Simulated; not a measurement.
# P2K4BeCu, PBE: a self-consistent calculation at fixed positions

Program: an electronic-structure code (development build), plane waves with its own PAW datasets. The cell is a crystal's, with a point defect. It was generated, and needn't be a real material.

## Input

Lengths are in Å, energies in eV and positions fractional. Keys for the starting density, mixing and convergence are left out.

```yaml
crystal:
  lattice:
    - [5.59376, 0.000618, -0.010138]
    - [-2.796345, 4.852158, -0.003152]
    - [-0.015556, -3.249206, 8.429871]
  atoms:
    - { symbol: P, position: [0.067015, 0.146569, 0.235223], spin: 0.0 }
    - { symbol: P, position: [0.8986, 0.8165, 0.74876], spin: 0.0 }
    - { symbol: K, position: [0.368105, 0.748636, 0.13615], spin: 0.0 }
    - { symbol: K, position: [0.57777, 0.212866, 0.860016], spin: 0.0 }
    - { symbol: K, position: [0.18176, 0.408746, 0.629885], spin: 0.0 }
    - { symbol: K, position: [0.792237, 0.59354, 0.38067], spin: 0.0 }
    - { symbol: Be, position: [0.008469, 0.00471, 0.99887], spin: 0.0 }
    - { symbol: Cu, position: [0.352125, 0.944095, 0.546616], spin: 1.0 }
kpoints:
  mp_grid: { grid: [4, 4, 2], shift: [0.0, 0.0, 0.0] }
magnetization:
  spin_polarized: true
scf:
  occupations: { method: fermi_dirac }
hamiltonian:
  pseudopotentials: { kind: paw }
  xc: pbe
total_charge: -1
basis:
  ecutwfc: 420
```

## Result

- Free energy: -14375.8078 eV per cell, -1796.9760 eV per atom (its zero depends on the PAW datasets)
- Energy extrapolated to zero smearing: -14375.8057 eV per cell
- Valence electrons: 68
- k-points at the start of the run: 20
- Spin: collinear, with every site's spin moment under 0.01 μB

Electrons near each atom are the smooth valence density's integral over a sphere (radii in Å: P 1.39, K 1.40, Be 1.31, Cu 1.40). The spheres may overlap, only waves up to 11 Å⁻¹ are summed, and the values aren't ionic charges.

| Atom | Electrons |
|---|---|
| P 1 | 4.46 |
| P 2 | 4.41 |
| K 3 | 7.87 |
| K 4 | 7.92 |
| K 5 | 7.89 |
| K 6 | 7.89 |
| Be 7 | 2.08 |
| Cu 8 | 18.31 |

Long-wave Fourier components of the smooth valence density, as its integral over the cell times exp(-iG·r), in electrons:

| h k l | d, Å | Re | Im |
|---|---|---|---|
| 0 0 1 | 8.424 | -16.6 | 5.84 |
| 0 1 -1 | 4.768 | -12.6 | -10.8 |
| 1 -1 0 | 4.761 | -13.1 | -9.55 |
| 1 0 0 | 4.756 | -8.84 | -14.5 |
| 1 0 -1 | 4.533 | -1.72 | 14.5 |
| 0 1 0 | 4.525 | 10.9 | 6.42 |
| 1 -1 1 | 4.522 | 11.0 | 4.29 |
| 0 0 2 | 4.212 | 6.39 | -9.83 |
| 0 1 -2 | 3.855 | 2.62 | 12.1 |
| 1 -1 -1 | 3.848 | 3.04 | 12.7 |
| 1 0 1 | 3.837 | 4.78 | 7.23 |
| 1 0 -2 | 3.507 | 14.8 | -12.8 |
| 1 -1 2 | 3.495 | 1.61 | 0.65 |
| 0 1 1 | 3.495 | 1.73 | -0.81 |

This state isn't known to be the ground state.
